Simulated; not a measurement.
# NaPrO2, PBE: a self-consistent calculation at fixed positions

Program: an electronic-structure code (development build), plane waves with its own PAW datasets. The cell is a crystal's, with a point defect. It was generated, and needn't be a real material.

## Input

Lengths are in Å, energies in eV and positions fractional. Keys for the starting density, mixing and convergence are left out.

```yaml
crystal:
  lattice:
    - [1.760494, 3.049217, 0.002812]
    - [-1.765605, 3.052168, 0.000344]
    - [-1.759868, 1.021348, 5.769703]
  atoms:
    - { symbol: Na, position: [0.501194, 0.01594, 0.503789] }
    - { symbol: Pr, position: [0.009161, 0.994097, 0.000547], spin: 2.0 }
    - { symbol: O, position: [0.263801, 0.458158, 0.794094] }
    - { symbol: O, position: [0.723376, 0.531678, 0.198905] }
kpoints:
  mp_grid: { grid: [6, 6, 3], shift: [0.0, 0.0, 0.0] }
magnetization:
  spin_polarized: true
scf:
  occupations: { method: tetrahedron }
  lower_state_search: "off"
hamiltonian:
  pseudopotentials: { kind: paw }
  xc: pbe
basis:
  ecutwfc: 420
```

## Result

- Free energy: -9561.2271 eV per cell, -2390.3068 eV per atom (its zero depends on the PAW datasets)
- Valence electrons: 34
- k-points at the start of the run: 56
- Spin: collinear
- Total spin moment of the cell: about 2.0 μB

Electrons near each atom are the smooth valence density's integral over a sphere (radii in Å: Na 1.40, Pr 1.40, O 0.95). The spheres may overlap, only waves up to 11 Å⁻¹ are summed, and the values aren't ionic charges. The spin moments are the program's own, from other spheres that don't overlap.

| Atom | Electrons | Spin moment, μB |
|---|---|---|
| Na 1 | 8.25 | 0.00 |
| Pr 2 | 10.67 | 1.84 |
| O 3 | 5.66 | -0.04 |
| O 4 | 5.67 | -0.04 |

Long-wave Fourier components of the smooth valence density, as its integral over the cell times exp(-iG·r), in electrons:

| h k l | d, Å | Re | Im |
|---|---|---|---|
| 0 0 1 | 5.770 | 5.36 | 0.24 |
| 0 1 1 | 3.008 | -1.55 | 0.98 |
| 1 0 0 | 3.005 | -2.15 | -0.33 |
| 1 1 0 | 3.004 | -1.90 | 0.54 |
| 0 0 2 | 2.885 | 4.60 | -0.68 |
| 0 1 0 | 2.882 | 3.23 | -0.74 |
| 1 1 1 | 2.878 | 3.17 | -1.81 |
| 1 0 -1 | 2.876 | 3.14 | -0.34 |
| 1 0 1 | 2.495 | 17.5 | 0.00 |
| 0 1 2 | 2.495 | 17.6 | -0.21 |
| 1 1 -1 | 2.492 | 17.6 | -0.21 |
| 0 1 -1 | 2.292 | -5.90 | 0.55 |
| 1 1 2 | 2.290 | -5.61 | 0.42 |
| 1 0 -2 | 2.287 | -5.55 | -0.40 |

This state isn't known to be the ground state. An open f shell has many self-consistent states, and a run often ends in a higher one.
